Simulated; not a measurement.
# Mn2P2S6, PBE: a self-consistent calculation at fixed positions

Program: an electronic-structure code (development build), plane waves with its own PAW datasets. The cell is a known structure type with other elements put in, at an estimated volume. It was generated, and needn't be a real material. It carries a charge of -2 e.

## Input

Lengths are in Å, energies in eV and positions fractional. Keys for the starting density, mixing and convergence are left out.

```yaml
crystal:
  lattice:
    - [3.004984, 5.204782, 0.0]
    - [-3.004984, 5.204782, 0.0]
    - [-3.004984, 1.734924, 6.273261]
  atoms:
    - { symbol: Mn, position: [0.3291, 0.3418, 0.9873] }
    - { symbol: Mn, position: [0.67128, 0.65744, 0.01394] }
    - { symbol: P, position: [0.0567, 0.8866, 0.17] }
    - { symbol: P, position: [0.9424, 0.1152, 0.8271] }
    - { symbol: S, position: [0.7651, 0.1362, 0.2603] }
    - { symbol: S, position: [0.0987, 0.5048, 0.2603] }
    - { symbol: S, position: [0.3965, 0.8384, 0.2603] }
    - { symbol: S, position: [0.2303, 0.8648, 0.7413] }
    - { symbol: S, position: [0.9049, 0.489, 0.7413] }
    - { symbol: S, position: [0.6061, 0.1636, 0.7413] }
kpoints:
  mp_grid: { grid: [4, 4, 3], shift: [0.0, 0.0, 0.5] }
magnetization:
  spin_polarized: false
scf:
  occupations: { method: fermi_dirac }
  lower_state_search: "off"
hamiltonian:
  pseudopotentials: { kind: paw }
  xc: pbe
total_charge: -2
basis:
  ecutwfc: 420
```

## Result

- Free energy: -14704.8030 eV per cell, -1470.4803 eV per atom (its zero depends on the PAW datasets)
- Energy extrapolated to zero smearing: -14704.5647 eV per cell
- Valence electrons: 78
- k-points at the start of the run: 26
- Spin: not polarised

Electrons near each atom are the smooth valence density's integral over a sphere (radii in Å: Mn 1.40, P 1.39, S 1.32). The spheres may overlap, only waves up to 11 Å⁻¹ are summed, and the values aren't ionic charges.

| Atom | Electrons |
|---|---|
| Mn 1 | 14.27 |
| Mn 2 | 14.25 |
| P 3 | 5.98 |
| P 4 | 6.14 |
| S 5 | 5.59 |
| S 6 | 5.59 |
| S 7 | 5.59 |
| S 8 | 5.63 |
| S 9 | 5.63 |
| S 10 | 5.63 |

Long-wave Fourier components of the smooth valence density, as the integral over the cell of the density times exp(-iG·r), in electrons:

| h k l | d, Å | Re | Im |
|---|---|---|---|
| 0 0 1 | 6.273 | 29.1 | -0.06 |
| 0 1 1 | 5.016 | -4.79 | 0.03 |
| 1 0 0 | 5.016 | -4.80 | 0.02 |
| 1 1 0 | 5.016 | -4.80 | -0.02 |
| 0 1 0 | 4.554 | -7.63 | -0.28 |
| 1 0 -1 | 4.554 | -7.64 | -0.28 |
| 1 1 1 | 4.554 | -7.64 | 0.28 |
| 1 1 -1 | 3.490 | -9.79 | -0.24 |
| 0 1 2 | 3.490 | -9.78 | 0.24 |
| 1 0 1 | 3.490 | -9.79 | 0.24 |
| 0 0 2 | 3.137 | 2.45 | -0.04 |
| 0 1 -1 | 3.050 | -14.7 | -0.07 |
| 1 0 -2 | 3.050 | -14.7 | -0.08 |
| 1 1 2 | 3.050 | -14.7 | 0.08 |

This state isn't known to be the ground state. Spin polarisation was switched off, and a magnetic state may lie much lower.
